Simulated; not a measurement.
# Y2O2Cl2, r2SCAN: a self-consistent calculation at fixed positions

Program: an electronic-structure code (development build), plane waves with its own PAW datasets. The cell is strained, with displaced atoms. It was generated, and needn't be a real material.

## Input

Lengths are in Å, energies in eV and positions fractional. Keys for the starting density, mixing and convergence are left out.

```yaml
crystal:
  lattice:
    - [3.937163, -0.015925, -0.006674]
    - [-0.015925, 3.951307, -0.003337]
    - [-0.01128, -0.00564, 6.697105]
  atoms:
    - { symbol: "Y", position: [0.949901, 0.558505, 0.18854] }
    - { symbol: "Y", position: [0.511438, 0.962661, 0.807661] }
    - { symbol: O, position: [0.005449, 0.068261, 0.045448] }
    - { symbol: O, position: [0.553138, 0.452877, 0.952535] }
    - { symbol: Cl, position: [0.970448, 0.574768, 0.672513] }
    - { symbol: Cl, position: [0.614529, 0.976863, 0.395913] }
kpoints:
  mp_grid: { grid: [5, 5, 3], shift: [0.5, 0.5, 0.0] }
magnetization:
  spin_polarized: false
scf:
  occupations: { method: gaussian, width: 0.0463 }
  lower_state_search: "off"
hamiltonian:
  pseudopotentials: { kind: paw }
  xc: r2scan
basis:
  ecutwfc: 500
```

## Result

- Free energy: -11035.9341 eV per cell, -1839.3223 eV per atom (its zero depends on the PAW datasets)
- Energy extrapolated to zero smearing: -11035.9341 eV per cell
- Valence electrons: 48
- k-points at the start of the run: 38
- Spin: not polarised

Electrons near each atom are the smooth valence density's integral over a sphere (radii in Å: Y 1.40, O 0.95, Cl 1.28). The spheres may overlap, only waves up to 11 Å⁻¹ are summed, and the values aren't ionic charges.

| Atom | Electrons |
|---|---|
| Y 1 | 8.94 |
| Y 2 | 8.91 |
| O 3 | 5.72 |
| O 4 | 5.75 |
| Cl 5 | 6.38 |
| Cl 6 | 6.36 |

Long-wave Fourier components of the smooth valence density, as the integral over the cell of the density times exp(-iG·r), in electrons:

| h k l | d, Å | Re | Im |
|---|---|---|---|
| 0 0 1 | 6.697 | 10.1 | 1.86 |
| 0 1 0 | 3.951 | 0.54 | 3.20 |
| 1 0 0 | 3.937 | 1.11 | 8.16 |
| 0 1 -1 | 3.406 | -0.96 | -5.51 |
| 0 1 1 | 3.401 | -2.60 | -1.45 |
| 1 0 -1 | 3.399 | -0.94 | 7.78 |
| 1 0 1 | 3.389 | 2.66 | -8.39 |
| 0 0 2 | 3.349 | -1.54 | 0.41 |
| 1 -1 0 | 2.800 | -5.34 | -2.04 |
| 1 1 0 | 2.778 | -6.98 | -0.02 |
| 1 -1 -1 | 2.585 | 6.49 | -0.55 |
| 1 -1 1 | 2.582 | 6.62 | -3.97 |
| 1 1 -1 | 2.569 | 6.73 | -2.88 |
| 1 1 1 | 2.562 | 7.92 | -4.33 |

This state isn't known to be the ground state.
